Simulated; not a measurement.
# RbO2Yb, a composed functional: a self-consistent calculation at fixed positions

Program: an electronic-structure code (development build), plane waves with its own PAW datasets. The cell is a slab in vacuum. It was generated, and needn't be a real material.

## Input

Lengths are in Å, energies in eV and positions fractional. Keys for the starting density, mixing and convergence are left out.

```yaml
crystal:
  lattice:
    - [3.484246, 0.0, 0.0]
    - [1.714534, -3.003297, 0.0]
    - [0.0, 0.0, 21.72353738]
  atoms:
    - { symbol: Rb, position: [0.641927, 0.701984, 0.60871934] }
    - { symbol: O, position: [0.007321, 0.143896, 0.50297973] }
    - { symbol: O, position: [0.658845, 0.811172, 0.39128066] }
    - { symbol: Yb, position: [0.337096, 0.434173, 0.4557771] }
kpoints:
  mp_grid: { grid: [6, 6, 1], shift: [0.5, 0.0, 0.0] }
magnetization:
  spin_polarized: false
scf:
  occupations: { method: fermi_dirac }
  lower_state_search: standard
hamiltonian:
  pseudopotentials: { kind: paw }
  xc: { exchange: r2scan, correlation: pbe }
efield:
  axis: 3
  dipole_correction: true
basis:
  ecutwfc: 500
```

## Result

- Free energy: -18219.8431 eV per cell, -4554.9608 eV per atom (its zero depends on the PAW datasets)
- Energy extrapolated to zero smearing: -18219.7201 eV per cell
- Valence electrons: 45
- k-points at the start of the run: 18
- Spin: not polarised

Electrons near each atom are the smooth valence density's integral over a sphere (radii in Å: Rb 1.40, O 0.95, Yb 1.40). The spheres may overlap, only waves up to 11 Å⁻¹ are summed, and the values aren't ionic charges.

| Atom | Electrons |
|---|---|
| Rb 1 | 7.51 |
| O 2 | 5.71 |
| O 3 | 5.46 |
| Yb 4 | 22.05 |

Long-wave Fourier components of the smooth valence density, as the integral over the cell of the density times exp(-iG·r), in electrons:

| h k l | d, Å | Re | Im |
|---|---|---|---|
| 0 0 1 | 21.724 | -40.2 | -4.71 |
| 0 0 2 | 10.862 | 28.3 | 9.73 |
| 0 0 3 | 7.241 | -14.5 | -14.4 |
| 0 0 4 | 5.431 | 3.69 | 17.6 |
| 0 0 5 | 4.345 | 1.77 | -18.6 |
| 0 0 6 | 3.621 | -2.43 | 17.4 |
| 0 0 7 | 3.103 | 0.85 | -14.7 |
| 1 0 0 | 3.026 | -8.98 | -7.16 |
| 0 1 0 | 3.003 | -11.6 | -2.06 |
| 1 1 0 | 3.002 | -1.87 | 8.11 |
| 1 0 1 | 2.997 | 3.98 | 10.5 |
| 1 0 -1 | 2.997 | 10.9 | 5.87 |
| 0 1 1 | 2.975 | 9.52 | 5.94 |
| 0 1 -1 | 2.975 | 12.7 | 1.32 |

This state isn't known to be the ground state.
